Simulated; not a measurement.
# Al6Ba3Ge6, r2SCAN: a self-consistent calculation at fixed positions

Program: an electronic-structure code (development build), plane waves with its own PAW datasets. The cell is a slab in vacuum. It was generated, and needn't be a real material.

## Input

Lengths are in Å, energies in eV and positions fractional. Keys for the starting density, mixing and convergence are left out.

```yaml
crystal:
  lattice:
    - [4.395103, 0.0, 0.0]
    - [2.357669, -7.840582, 0.0]
    - [0.0, 0.0, 19.20952]
  atoms:
    - { symbol: Al, position: [0.332373, 0.623175, 0.023126] }
    - { symbol: Al, position: [0.947638, 0.355514, 0.199213] }
    - { symbol: Al, position: [0.532121, 0.128125, 0.371621] }
    - { symbol: Al, position: [0.493417, 0.236106, 0.098633] }
    - { symbol: Al, position: [0.082075, 0.005295, 0.252287] }
    - { symbol: Al, position: [0.687345, 0.777601, 0.420672] }
    - { symbol: Ba, position: [0.700009, 0.802054, 0.149362] }
    - { symbol: Ba, position: [0.274543, 0.541942, 0.311716] }
    - { symbol: Ba, position: [0.888002, 0.334132, 0.477272] }
    - { symbol: Ge, position: [0.052782, 0.066127, 0.120354] }
    - { symbol: Ge, position: [0.690126, 0.863227, 0.313699] }
    - { symbol: Ge, position: [0.261285, 0.599943, 0.469513] }
    - { symbol: Ge, position: [0.300178, 0.53008, 0.16488] }
    - { symbol: Ge, position: [0.898753, 0.267711, 0.323863] }
    - { symbol: Ge, position: [0.568899, 0.05374, 0.497476] }
kpoints:
  mp_grid: { grid: [4, 3, 1], shift: [0.0, 0.5, 0.0] }
magnetization:
  spin_polarized: false
scf:
  occupations: { method: fermi_dirac }
  lower_state_search: "off"
hamiltonian:
  pseudopotentials: { kind: paw }
  xc: r2scan
basis:
  ecutwfc: 500
```

## Result

- Free energy: -46950.3709 eV per cell, -3130.0247 eV per atom (its zero depends on the PAW datasets)
- Energy extrapolated to zero smearing: -46950.2378 eV per cell
- Valence electrons: 132
- k-points at the start of the run: 7
- Spin: not polarised

Electrons near each atom are the smooth valence density's integral over a sphere (radii in Å: Al 1.40, Ba 1.40, Ge 1.40). The spheres may overlap, only waves up to 11 Å⁻¹ are summed, and the values aren't ionic charges.

| Atom | Electrons |
|---|---|
| Al 1 | 1.60 |
| Al 2 | 2.07 |
| Al 3 | 2.27 |
| Al 4 | 1.91 |
| Al 5 | 2.04 |
| Al 6 | 2.22 |
| Ba 7 | 7.51 |
| Ba 8 | 7.55 |
| Ba 9 | 7.49 |
| Ge 10 | 13.09 |
| Ge 11 | 13.36 |
| Ge 12 | 12.84 |
| Ge 13 | 13.17 |
| Ge 14 | 13.32 |
| Ge 15 | 12.83 |

Long-wave Fourier components of the smooth valence density, as the integral over the cell of the density times exp(-iG·r), in electrons:

| h k l | d, Å | Re | Im |
|---|---|---|---|
| 0 0 1 | 19.209 | -27.9 | -78.7 |
| 0 0 2 | 9.605 | 2.17 | 1.09 |
| 0 1 0 | 7.841 | 0.05 | -1.64 |
| 0 1 1 | 7.259 | 4.22 | 6.76 |
| 0 1 -1 | 7.259 | 1.18 | 3.31 |
| 0 0 3 | 6.403 | -25.9 | -16.4 |
| 0 1 2 | 6.074 | 4.98 | -9.33 |
| 0 1 -2 | 6.074 | 0.76 | 0.62 |
| 0 1 3 | 4.960 | 1.79 | -4.10 |
| 0 1 -3 | 4.960 | 5.39 | -0.02 |
| 0 0 4 | 4.802 | -1.58 | -4.00 |
| 1 1 0 | 4.254 | 5.45 | 13.1 |
| 1 0 0 | 4.209 | 1.45 | -0.33 |
| 1 1 1 | 4.153 | 12.1 | -14.7 |

This state isn't known to be the ground state.
